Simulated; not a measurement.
# LaKO2, r2SCAN: a self-consistent calculation at fixed positions

Program: an electronic-structure code (development build), plane waves with its own PAW datasets. The cell is a known structure type with other elements put in, at an estimated volume. It was generated, and needn't be a real material.

## Input

Lengths are in Å, energies in eV and positions fractional. Keys for the starting density, mixing and convergence are left out.

```yaml
crystal:
  lattice:
    - [3.701474, 0.0, 0.0]
    - [-1.850737, 3.205571, 0.0]
    - [0.0, -2.137044, 6.480965]
  atoms:
    - { symbol: La, position: [0.5, 0.0, 0.5] }
    - { symbol: K, position: [0.0, 0.0, 0.0] }
    - { symbol: O, position: [0.22, 0.44, 0.66] }
    - { symbol: O, position: [0.78, 0.56, 0.34] }
kpoints:
  mp_grid: { grid: [6, 6, 3], shift: [0.0, 0.0, 0.0] }
magnetization:
  spin_polarized: false
scf:
  occupations: { method: fermi_dirac }
  lower_state_search: "off"
hamiltonian:
  pseudopotentials: { kind: paw }
  xc: r2scan
basis:
  ecutwfc: 500
```

## Result

- Free energy: -8950.1660 eV per cell, -2237.5415 eV per atom (its zero depends on the PAW datasets)
- Energy extrapolated to zero smearing: -8950.1660 eV per cell
- Valence electrons: 32
- k-points at the start of the run: 34
- Spin: not polarised

Electrons near each atom are the smooth valence density's integral over a sphere (radii in Å: La 1.40, K 1.40, O 0.95). The spheres may overlap, only waves up to 11 Å⁻¹ are summed, and the values aren't ionic charges.

| Atom | Electrons |
|---|---|
| La 1 | 8.39 |
| K 2 | 7.83 |
| O 3 | 5.69 |
| O 4 | 5.69 |

Long-wave Fourier components of the smooth valence density, as its integral over the cell times exp(-iG·r), in electrons:

| h k l | d, Å | Re | Im |
|---|---|---|---|
| 0 0 1 | 6.481 | -7.26 | 0.00 |
| 0 0 2 | 3.240 | 5.75 | 0.00 |
| 0 1 -1 | 3.163 | 2.67 | 0.00 |
| 1 0 0 | 3.163 | 2.67 | 0.00 |
| 1 -1 0 | 3.163 | 2.67 | 0.00 |
| 0 1 0 | 3.044 | 0.60 | 0.00 |
| 1 0 -1 | 3.044 | 0.60 | 0.00 |
| 1 -1 1 | 3.044 | 0.60 | 0.00 |
| 0 1 -2 | 2.676 | 14.1 | 0.00 |
| 1 0 1 | 2.676 | 14.1 | 0.00 |
| 1 -1 -1 | 2.676 | 14.1 | 0.00 |
| 0 1 1 | 2.474 | 7.61 | 0.00 |
| 1 0 -2 | 2.474 | 7.61 | 0.00 |
| 1 -1 2 | 2.474 | 7.61 | 0.00 |

This state isn't known to be the ground state.
